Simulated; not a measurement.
# Zn2I2O8H2, PBE: a self-consistent calculation at fixed positions

Program: an electronic-structure code (development build), plane waves with its own PAW datasets. The cell is a crystal's, with a point defect. It was generated, and needn't be a real material.

## Input

Lengths are in Å, energies in eV and positions fractional. Keys for the starting density, mixing and convergence are left out.

```yaml
crystal:
  lattice:
    - [4.643803, 0.018483, -0.022831]
    - [2.299692, -5.365629, 0.049786]
    - [0.032991, 0.068955, -6.237693]
  atoms:
    - { symbol: Zn, position: [0.767256, 0.388446, 0.630972] }
    - { symbol: I, position: [0.153467, 0.611834, 0.142148] }
    - { symbol: I, position: [0.470917, 0.008922, 0.900252] }
    - { symbol: Zn, position: [0.462203, 0.013904, 0.403093] }
    - { symbol: O, position: [0.69406, 0.116948, 0.651279] }
    - { symbol: O, position: [0.808833, 0.895025, 0.142222] }
    - { symbol: O, position: [0.043886, 0.317658, 0.43754] }
    - { symbol: O, position: [0.367752, 0.677324, 0.920774] }
    - { symbol: O, position: [0.586525, 0.307687, 0.423209] }
    - { symbol: O, position: [0.878266, 0.660609, 0.928978] }
    - { symbol: O, position: [0.2148, 0.185754, 0.154462] }
    - { symbol: O, position: [0.401054, 0.818516, 0.64472] }
    - { symbol: H, position: [0.031979, 0.328367, 0.122924] }
    - { symbol: H, position: [0.362032, 0.673159, 0.641638] }
kpoints:
  mp_grid: { grid: [4, 4, 3], shift: [0.5, 0.0, 0.0] }
magnetization:
  spin_polarized: false
scf:
  occupations: { method: cold, width: 0.2737 }
  lower_state_search: "off"
hamiltonian:
  pseudopotentials: { kind: paw }
  xc: pbe
basis:
  ecutwfc: 420
```

## Result

- Free energy: -26206.0864 eV per cell, -1871.8633 eV per atom (its zero depends on the PAW datasets)
- Energy extrapolated to zero smearing: -26206.0806 eV per cell
- Valence electrons: 108
- k-points at the start of the run: 24
- Spin: not polarised

Electrons near each atom are the smooth valence density's integral over a sphere (radii in Å: Zn 1.40, I 1.40, O 0.95, H 0.66). The spheres may overlap, only waves up to 11 Å⁻¹ are summed, and the values aren't ionic charges.

| Atom | Electrons |
|---|---|
| Zn 1 | 13.28 |
| I 2 | 16.29 |
| I 3 | 15.44 |
| Zn 4 | 11.78 |
| O 5 | 5.70 |
| O 6 | 5.90 |
| O 7 | 5.69 |
| O 8 | 5.81 |
| O 9 | 5.64 |
| O 10 | 5.86 |
| O 11 | 5.99 |
| O 12 | 5.96 |
| H 13 | 1.12 |
| H 14 | 1.15 |

Long-wave Fourier components of the smooth valence density, as its integral over the cell times exp(-iG·r), in electrons:

| h k l | d, Å | Re | Im |
|---|---|---|---|
| 0 0 1 | 6.236 | 4.46 | -0.63 |
| 0 1 0 | 5.374 | 8.20 | -0.46 |
| 1 0 0 | 4.275 | -15.3 | -3.19 |
| 1 1 0 | 4.250 | -17.2 | 1.33 |
| 0 1 -1 | 4.117 | 1.16 | 20.6 |
| 0 1 1 | 4.027 | -0.36 | 26.2 |
| 1 0 1 | 3.556 | -7.43 | -26.3 |
| 1 1 1 | 3.513 | 5.17 | 22.3 |
| 1 1 -1 | 3.512 | -25.8 | 5.87 |
| 1 0 -1 | 3.497 | 21.3 | -0.43 |
| 0 0 2 | 3.118 | 9.04 | -4.80 |
| 1 -1 0 | 2.847 | -33.9 | -1.63 |
| 1 2 0 | 2.826 | -31.3 | 0.97 |
| 0 1 -2 | 2.724 | -1.44 | -15.4 |

This state isn't known to be the ground state.
